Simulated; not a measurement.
# Na4Pb2Zn10, revPBE: a self-consistent calculation at fixed positions

Program: an electronic-structure code (development build), plane waves with its own PAW datasets. The cell is a known structure type with other elements put in, then strained and with its atoms displaced. It was generated, and needn't be a real material.

## Input

Lengths are in Å, energies in eV and positions fractional. Keys for the starting density, mixing and convergence are left out.

```yaml
crystal:
  lattice:
    - [4.447099, 0.019923, 0.037391]
    - [2.186728, -7.838257, -0.016776]
    - [-0.075291, -0.038645, -8.581606]
  atoms:
    - { symbol: Na, position: [0.742209, 0.434639, 0.766753] }
    - { symbol: Na, position: [0.222114, 0.620458, 0.239272] }
    - { symbol: Na, position: [0.991517, 0.974989, 0.000221] }
    - { symbol: Na, position: [0.006978, 0.965525, 0.505976] }
    - { symbol: Pb, position: [0.418236, 0.130473, 0.769071] }
    - { symbol: Pb, position: [0.455637, 0.888086, 0.246046] }
    - { symbol: Zn, position: [0.241232, 0.588735, 0.85229] }
    - { symbol: Zn, position: [0.914279, 0.376589, 0.379291] }
    - { symbol: Zn, position: [0.804407, 0.365677, 0.089608] }
    - { symbol: Zn, position: [0.170442, 0.593208, 0.628613] }
    - { symbol: Zn, position: [0.326386, 0.351822, 0.006863] }
    - { symbol: Zn, position: [0.607988, 0.659461, 0.505982] }
    - { symbol: Zn, position: [0.645323, 0.664862, 0.995201] }
    - { symbol: Zn, position: [0.306121, 0.369487, 0.518626] }
    - { symbol: Zn, position: [0.659857, 0.83624, 0.741294] }
    - { symbol: Zn, position: [0.364255, 0.214031, 0.278633] }
kpoints:
  mp_grid: { grid: [4, 3, 2], shift: [0.0, 0.0, 0.5] }
magnetization:
  spin_polarized: false
scf:
  occupations: { method: gaussian, width: 0.0147 }
  lower_state_search: "off"
hamiltonian:
  pseudopotentials: { kind: paw }
  xc: revpbe
basis:
  ecutwfc: 420
```

## Result

- Free energy: -63010.0510 eV per cell, -3938.1282 eV per atom (its zero depends on the PAW datasets)
- Energy extrapolated to zero smearing: -63010.0506 eV per cell
- Valence electrons: 184
- k-points at the start of the run: 12
- Spin: not polarised

Electrons near each atom are the smooth valence density's integral over a sphere (radii in Å: Na 1.40, Pb 1.40, Zn 1.40). The spheres may overlap, only waves up to 11 Å⁻¹ are summed, and the values aren't ionic charges.

| Atom | Electrons |
|---|---|
| Na 1 | 8.57 |
| Na 2 | 8.44 |
| Na 3 | 8.35 |
| Na 4 | 8.29 |
| Pb 5 | 12.21 |
| Pb 6 | 12.20 |
| Zn 7 | 11.90 |
| Zn 8 | 11.61 |
| Zn 9 | 11.46 |
| Zn 10 | 12.22 |
| Zn 11 | 11.62 |
| Zn 12 | 11.36 |
| Zn 13 | 11.35 |
| Zn 14 | 11.94 |
| Zn 15 | 11.43 |
| Zn 16 | 11.43 |

Long-wave Fourier components of the smooth valence density, as its integral over the cell times exp(-iG·r), in electrons:

| h k l | d, Å | Re | Im |
|---|---|---|---|
| 0 0 1 | 8.580 | 1.07 | 5.41 |
| 0 1 0 | 7.848 | -31.5 | 0.98 |
| 0 1 1 | 5.817 | -12.5 | -7.28 |
| 0 1 -1 | 5.765 | 14.0 | 2.18 |
| 0 0 2 | 4.290 | 2.01 | 1.53 |
| 1 0 0 | 4.288 | -19.0 | -14.9 |
| 1 1 0 | 4.268 | -17.2 | 0.52 |
| 0 2 0 | 3.924 | 1.84 | 10.9 |
| 1 0 -1 | 3.865 | 0.10 | 11.0 |
| 1 1 -1 | 3.843 | 24.5 | 0.56 |
| 1 0 1 | 3.807 | -10.8 | 3.71 |
| 1 1 1 | 3.800 | -10.7 | -4.23 |
| 0 1 2 | 3.779 | -10.3 | -0.22 |
| 0 1 -2 | 3.750 | -22.0 | -2.83 |

This state isn't known to be the ground state.
